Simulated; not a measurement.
# Ru2O4, PBE: a self-consistent calculation at fixed positions

Program: an electronic-structure code (development build), plane waves with its own PAW datasets. The cell is a known structure type with other elements put in, then strained and with its atoms displaced. It was generated, and needn't be a real material.

## Input

Lengths are in Å, energies in eV and positions fractional. Keys for the starting density, mixing and convergence are left out.

```yaml
crystal:
  lattice:
    - [4.488524, 0.091375, -0.070788]
    - [0.091375, 4.30307, 0.031453]
    - [-0.049631, 0.022053, 3.154983]
  atoms:
    - { symbol: Ru, position: [0.997841, 0.968602, 0.985586] }
    - { symbol: Ru, position: [0.494069, 0.507598, 0.535483] }
    - { symbol: O, position: [0.302885, 0.304537, 0.035826] }
    - { symbol: O, position: [0.188562, 0.819896, 0.525838] }
    - { symbol: O, position: [0.690157, 0.649856, 0.00923] }
    - { symbol: O, position: [0.809289, 0.225828, 0.487175] }
kpoints:
  mp_grid: { grid: [4, 4, 6], shift: [0.5, 0.5, 0.5] }
magnetization:
  spin_polarized: false
scf:
  occupations: { method: fermi_dirac }
  lower_state_search: "off"
hamiltonian:
  pseudopotentials: { kind: paw }
  xc: pbe
basis:
  ecutwfc: 420
```

## Result

- Free energy: -14022.0401 eV per cell, -2337.0067 eV per atom (its zero depends on the PAW datasets)
- Energy extrapolated to zero smearing: -14021.9712 eV per cell
- Valence electrons: 56
- k-points at the start of the run: 48
- Spin: not polarised

Electrons near each atom are the smooth valence density's integral over a sphere (radii in Å: Ru 1.40, O 0.95). The spheres may overlap, only waves up to 11 Å⁻¹ are summed, and the values aren't ionic charges.

| Atom | Electrons |
|---|---|
| Ru 1 | 15.81 |
| Ru 2 | 16.30 |
| O 3 | 5.69 |
| O 4 | 5.87 |
| O 5 | 5.80 |
| O 6 | 5.74 |

Long-wave Fourier components of the smooth valence density, as the integral over the cell of the density times exp(-iG·r), in electrons:

| h k l | d, Å | Re | Im |
|---|---|---|---|
| 1 0 0 | 4.484 | 0.26 | -0.34 |
| 0 1 0 | 4.300 | -2.01 | 1.75 |
| 1 1 0 | 3.171 | 22.6 | -0.23 |
| 0 0 1 | 3.154 | 0.22 | 2.19 |
| 1 -1 0 | 3.041 | 20.8 | -3.01 |
| 1 0 -1 | 2.619 | 10.4 | 0.94 |
| 0 1 1 | 2.562 | 8.28 | 0.73 |
| 1 0 1 | 2.542 | 10.7 | -0.21 |
| 0 1 -1 | 2.525 | 11.6 | 1.54 |
| 1 1 -1 | 2.249 | -11.3 | -1.49 |
| 2 0 0 | 2.242 | 3.54 | 0.37 |
| 1 -1 -1 | 2.225 | 11.4 | -2.89 |
| 1 1 1 | 2.223 | -10.9 | 4.74 |
| 1 -1 1 | 2.154 | 11.9 | -0.80 |

This state isn't known to be the ground state.
